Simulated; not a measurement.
# Br9Mn3Bi2, PBE: a self-consistent calculation at fixed positions

Program: an electronic-structure code (development build), plane waves with its own PAW datasets. The cell is a known structure type with other elements put in, then strained and with its atoms displaced. It was generated, and needn't be a real material.

## Input

Lengths are in Å, energies in eV and positions fractional. Keys for the starting density, mixing and convergence are left out.

```yaml
crystal:
  lattice:
    - [3.636326, 6.231185, 0.004408]
    - [-3.585434, 6.201803, 0.006544]
    - [-0.002644, 0.007826, 8.89912]
  atoms:
    - { symbol: Br, position: [0.519023, 0.989073, 0.000164] }
    - { symbol: Br, position: [0.505069, 0.506626, 0.993272] }
    - { symbol: Br, position: [0.977471, 0.500766, 0.998482] }
    - { symbol: Br, position: [0.342137, 0.823819, 0.334848] }
    - { symbol: Br, position: [0.844062, 0.336226, 0.347944] }
    - { symbol: Br, position: [0.8495, 0.828597, 0.329571] }
    - { symbol: Br, position: [0.177387, 0.172665, 0.68766] }
    - { symbol: Br, position: [0.173826, 0.659338, 0.655634] }
    - { symbol: Br, position: [0.663988, 0.176211, 0.663618] }
    - { symbol: Mn, position: [0.671535, 0.641655, 0.674585] }
    - { symbol: Mn, position: [0.342885, 0.316481, 0.331801] }
    - { symbol: Bi, position: [0.672896, 0.680276, 0.184815] }
    - { symbol: Bi, position: [0.335515, 0.337832, 0.798627] }
    - { symbol: Mn, position: [0.001314, 0.008771, 0.999821] }
kpoints:
  mp_grid: { grid: [3, 3, 2], shift: [0.5, 0.5, 0.0] }
magnetization:
  spin_polarized: false
scf:
  occupations: { method: fermi_dirac }
  lower_state_search: "off"
hamiltonian:
  pseudopotentials: { kind: paw }
  xc: pbe
basis:
  ecutwfc: 420
```

## Result

- Free energy: -61520.2935 eV per cell, -4394.3067 eV per atom (its zero depends on the PAW datasets)
- Energy extrapolated to zero smearing: -61519.3404 eV per cell
- Valence electrons: 138
- k-points at the start of the run: 10
- Spin: not polarised

Electrons near each atom are the smooth valence density's integral over a sphere (radii in Å: Br 1.40, Mn 1.40, Bi 1.40). The spheres may overlap, only waves up to 11 Å⁻¹ are summed, and the values aren't ionic charges.

| Atom | Electrons |
|---|---|
| Br 1 | 6.22 |
| Br 2 | 6.17 |
| Br 3 | 6.21 |
| Br 4 | 6.16 |
| Br 5 | 6.11 |
| Br 6 | 6.21 |
| Br 7 | 6.36 |
| Br 8 | 6.22 |
| Br 9 | 6.21 |
| Mn 10 | 13.63 |
| Mn 11 | 13.61 |
| Bi 12 | 13.19 |
| Bi 13 | 13.36 |
| Mn 14 | 13.62 |

Long-wave Fourier components of the smooth valence density, as its integral over the cell times exp(-iG·r), in electrons:

| h k l | d, Å | Re | Im |
|---|---|---|---|
| 0 0 1 | 8.899 | 10.2 | 1.38 |
| 1 0 0 | 6.267 | -12.7 | 1.83 |
| 0 1 0 | 6.223 | -13.6 | -1.36 |
| 1 1 0 | 6.216 | -12.6 | -1.59 |
| 1 0 1 | 5.125 | 14.6 | 1.42 |
| 1 0 -1 | 5.123 | 0.29 | 3.23 |
| 0 1 1 | 5.103 | 17.4 | -2.27 |
| 1 1 1 | 5.100 | 0.35 | 0.23 |
| 0 1 -1 | 5.096 | 0.02 | 6.31 |
| 1 1 -1 | 5.092 | 11.1 | -5.22 |
| 0 0 2 | 4.450 | -16.9 | 0.16 |
| 1 0 2 | 3.629 | 40.4 | 2.18 |
| 1 0 -2 | 3.627 | -2.47 | 1.76 |
| 0 1 2 | 3.622 | 40.0 | 3.01 |

This state isn't known to be the ground state.
